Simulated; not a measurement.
# Nd2Cu2O2S2, PBE: a self-consistent calculation at fixed positions

Program: an electronic-structure code (development build), plane waves with its own PAW datasets. The cell is strained, with displaced atoms. It was generated, and needn't be a real material.

## Input

Lengths are in Å, energies in eV and positions fractional. Keys for the starting density, mixing and convergence are left out.

```yaml
crystal:
  lattice:
    - [4.013484, -0.005379, -0.017519]
    - [-0.005379, 3.981969, -0.027306]
    - [-0.03767, -0.058716, 8.523735]
  atoms:
    - { symbol: Nd, position: [0.255386, 0.256386, 0.137985] }
    - { symbol: Nd, position: [0.739655, 0.75181, 0.858278] }
    - { symbol: Cu, position: [0.253628, 0.742793, 0.503146] }
    - { symbol: Cu, position: [0.756076, 0.252195, 0.50082] }
    - { symbol: O, position: [0.257853, 0.752386, 0.999536] }
    - { symbol: O, position: [0.7511, 0.249893, 0.998435] }
    - { symbol: S, position: [0.253858, 0.254361, 0.666612] }
    - { symbol: S, position: [0.757207, 0.76033, 0.329524] }
kpoints:
  mp_grid: { grid: [5, 5, 2], shift: [0.5, 0.5, 0.5] }
magnetization:
  spin_polarized: false
scf:
  occupations: { method: fermi_dirac }
  lower_state_search: "off"
hamiltonian:
  pseudopotentials: { kind: paw }
  xc: pbe
basis:
  ecutwfc: 420
```

## Result

- Free energy: -30858.6883 eV per cell, -3857.3360 eV per atom (its zero depends on the PAW datasets)
- Energy extrapolated to zero smearing: -30858.0799 eV per cell
- Valence electrons: 90
- k-points at the start of the run: 25
- Spin: not polarised

Electrons near each atom are the smooth valence density's integral over a sphere (radii in Å: Nd 1.40, Cu 1.40, O 0.95, S 1.32). The spheres may overlap, only waves up to 11 Å⁻¹ are summed, and the values aren't ionic charges.

| Atom | Electrons |
|---|---|
| Nd 1 | 11.60 |
| Nd 2 | 11.60 |
| Cu 3 | 18.46 |
| Cu 4 | 18.46 |
| O 5 | 5.70 |
| O 6 | 5.70 |
| S 7 | 5.39 |
| S 8 | 5.37 |

Long-wave Fourier components of the smooth valence density, as its integral over the cell times exp(-iG·r), in electrons:

| h k l | d, Å | Re | Im |
|---|---|---|---|
| 0 0 1 | 8.523 | -14.3 | 0.65 |
| 0 0 2 | 4.261 | 35.9 | -0.87 |
| 1 0 0 | 4.013 | -0.77 | -0.01 |
| 0 1 0 | 3.982 | -0.99 | -0.01 |
| 1 0 -1 | 3.643 | 5.16 | 0.35 |
| 0 1 -1 | 3.627 | 7.33 | -0.07 |
| 1 0 1 | 3.619 | -7.12 | -0.49 |
| 0 1 1 | 3.588 | -5.69 | -0.03 |
| 1 0 -2 | 2.935 | 17.5 | -0.35 |
| 0 1 -2 | 2.929 | 15.5 | -0.97 |
| 1 0 2 | 2.909 | -17.0 | -0.42 |
| 0 1 2 | 2.890 | -16.8 | 0.12 |
| 0 0 3 | 2.841 | -25.7 | 1.03 |
| 1 -1 0 | 2.830 | -20.2 | 2.06 |

This state isn't known to be the ground state.
